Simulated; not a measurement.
# Ir2Sn2, LDA: a self-consistent calculation at fixed positions

Program: an electronic-structure code (development build), plane waves with its own PAW datasets. The cell is a known structure type with other elements put in, at an estimated volume. It was generated, and needn't be a real material.

## Input

Lengths are in Å, energies in eV and positions fractional. Keys for the starting density, mixing and convergence are left out.

```yaml
crystal:
  lattice:
    - [2.20330209, 3.81623126, 0.0]
    - [-2.20330209, 3.81623126, 0.0]
    - [0.0, 0.0, 5.64025074]
  atoms:
    - { symbol: Ir, position: [0.0, 0.0, 0.0], spin: 1, spin_axis: [1.0, 0.0, 0.0] }
    - { symbol: Ir, position: [0.0, 0.0, 0.5], spin: 1, spin_axis: [-0.5, 0.86602, 0.0] }
    - { symbol: Sn, position: [0.33333, 0.33334, 0.25] }
    - { symbol: Sn, position: [0.66666, 0.66667, 0.75] }
kpoints:
  mp_grid: { grid: [5, 5, 3], shift: [0.0, 0.0, 0.0] }
magnetization:
  noncollinear: true
  spin_orbit: false
scf:
  occupations: { method: cold, width: 0.204 }
hamiltonian:
  pseudopotentials: { kind: paw }
  xc: lda
basis:
  ecutwfc: 420
```

## Result

- Free energy: -35084.8141 eV per cell, -8771.2035 eV per atom (its zero depends on the PAW datasets)
- Energy extrapolated to zero smearing: -35084.8210 eV per cell
- Valence electrons: 62
- k-points at the start of the run: 10
- Spin: spinor wavefunctions
- Total spin moment of the cell: about (0.3, 0.6, 0.0) μB

Electrons near each atom are the smooth valence density's integral over a sphere (radii in Å: Ir 1.40, Sn 1.40). The spheres may overlap, only waves up to 11 Å⁻¹ are summed, and the values aren't ionic charges. The spin moments are the program's own, under a smooth weight round each atom that overlaps its neighbours', so an atom can show some of a neighbour's spin and they needn't add up to the total.

| Atom | Electrons | Spin moment (x, y, z), μB |
|---|---|---|
| Ir 1 | 15.76 | 0.13, 0.23, 0.00 |
| Ir 2 | 15.76 | 0.13, 0.23, 0.00 |
| Sn 3 | 12.16 | 0.00, 0.00, 0.00 |
| Sn 4 | 12.16 | 0.00, 0.00, 0.00 |

Long-wave Fourier components of the smooth valence density, as its integral over the cell times exp(-iG·r), in electrons:

| h k l | d, Å | Re | Im |
|---|---|---|---|
| 0 1 0 | 3.816 | 14.5 | 0.00 |
| 1 0 0 | 3.816 | 14.5 | 0.00 |
| 1 1 0 | 3.816 | 14.5 | 0.00 |
| 0 1 1 | 3.161 | -14.6 | 0.00 |
| 0 1 -1 | 3.161 | 14.6 | 0.00 |
| 1 0 1 | 3.161 | -14.6 | 0.00 |
| 1 0 -1 | 3.161 | 14.6 | 0.00 |
| 1 1 1 | 3.161 | 14.6 | 0.00 |
| 1 1 -1 | 3.161 | -14.6 | 0.00 |
| 0 0 2 | 2.820 | 3.20 | 0.00 |
| 0 1 2 | 2.268 | 20.1 | 0.00 |
| 0 1 -2 | 2.268 | 20.1 | 0.00 |
| 1 0 2 | 2.268 | 20.1 | 0.00 |
| 1 0 -2 | 2.268 | 20.1 | 0.00 |

This state isn't known to be the ground state.
